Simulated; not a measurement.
# Na3TbGa2, PBE: a self-consistent calculation at fixed positions

Program: an electronic-structure code (development build), plane waves with its own PAW datasets. The cell is a known structure type with other elements put in, then strained and with its atoms displaced. It was generated, and needn't be a real material.

## Input

Lengths are in Å, energies in eV and positions fractional. Keys for the starting density, mixing and convergence are left out.

```yaml
crystal:
  lattice:
    - [5.122423, 8.772106, 0.040841]
    - [-4.887871, 8.636687, 0.163826]
    - [-0.056699, 0.054477, 4.474419]
  atoms:
    - { symbol: Na, position: [0.521509, 0.464193, 0.542421] }
    - { symbol: Na, position: [0.461079, 0.037215, 0.511547] }
    - { symbol: Na, position: [0.05669, 0.42184, 0.517159] }
    - { symbol: Tb, position: [0.975176, 0.059305, 0.00202] }
    - { symbol: Ga, position: [0.340675, 0.308462, 0.956572] }
    - { symbol: Ga, position: [0.608843, 0.698324, 0.075185] }
kpoints:
  mp_grid: { grid: [2, 2, 4], shift: [0.5, 0.5, 0.5] }
magnetization:
  spin_polarized: false
scf:
  occupations: { method: fermi_dirac }
  lower_state_search: "off"
hamiltonian:
  pseudopotentials: { kind: paw }
  xc: pbe
basis:
  ecutwfc: 420
```

## Result

- Free energy: -21960.1738 eV per cell, -3660.0290 eV per atom (its zero depends on the PAW datasets)
- Energy extrapolated to zero smearing: -21959.6181 eV per cell
- Valence electrons: 72
- k-points at the start of the run: 8
- Spin: not polarised

Electrons near each atom are the smooth valence density's integral over a sphere (radii in Å: Na 1.40, Tb 1.40, Ga 1.40). The spheres may overlap, only waves up to 11 Å⁻¹ are summed, and the values aren't ionic charges.

| Atom | Electrons |
|---|---|
| Na 1 | 8.13 |
| Na 2 | 8.18 |
| Na 3 | 8.16 |
| Tb 4 | 16.73 |
| Ga 5 | 11.58 |
| Ga 6 | 11.51 |

Long-wave Fourier components of the smooth valence density, as its integral over the cell times exp(-iG·r), in electrons:

| h k l | d, Å | Re | Im |
|---|---|---|---|
| 1 0 0 | 8.778 | -7.71 | -3.79 |
| 1 1 0 | 8.700 | -3.06 | -5.85 |
| 0 1 0 | 8.572 | 0.40 | -14.1 |
| 2 1 0 | 5.079 | 28.4 | 9.46 |
| 1 -1 0 | 5.003 | 28.8 | 10.9 |
| 1 2 0 | 4.959 | 25.8 | -2.07 |
| 0 0 1 | 4.472 | 12.0 | 1.22 |
| 2 0 0 | 4.389 | 30.9 | 0.30 |
| 2 2 0 | 4.350 | 23.9 | -5.78 |
| 0 2 0 | 4.286 | 11.7 | -2.96 |
| 0 1 1 | 4.021 | 20.4 | -0.70 |
| 1 1 1 | 4.018 | 5.18 | -2.69 |
| 1 0 -1 | 4.001 | 3.04 | 2.67 |
| 1 0 1 | 3.969 | 13.9 | 3.18 |

This state isn't known to be the ground state.
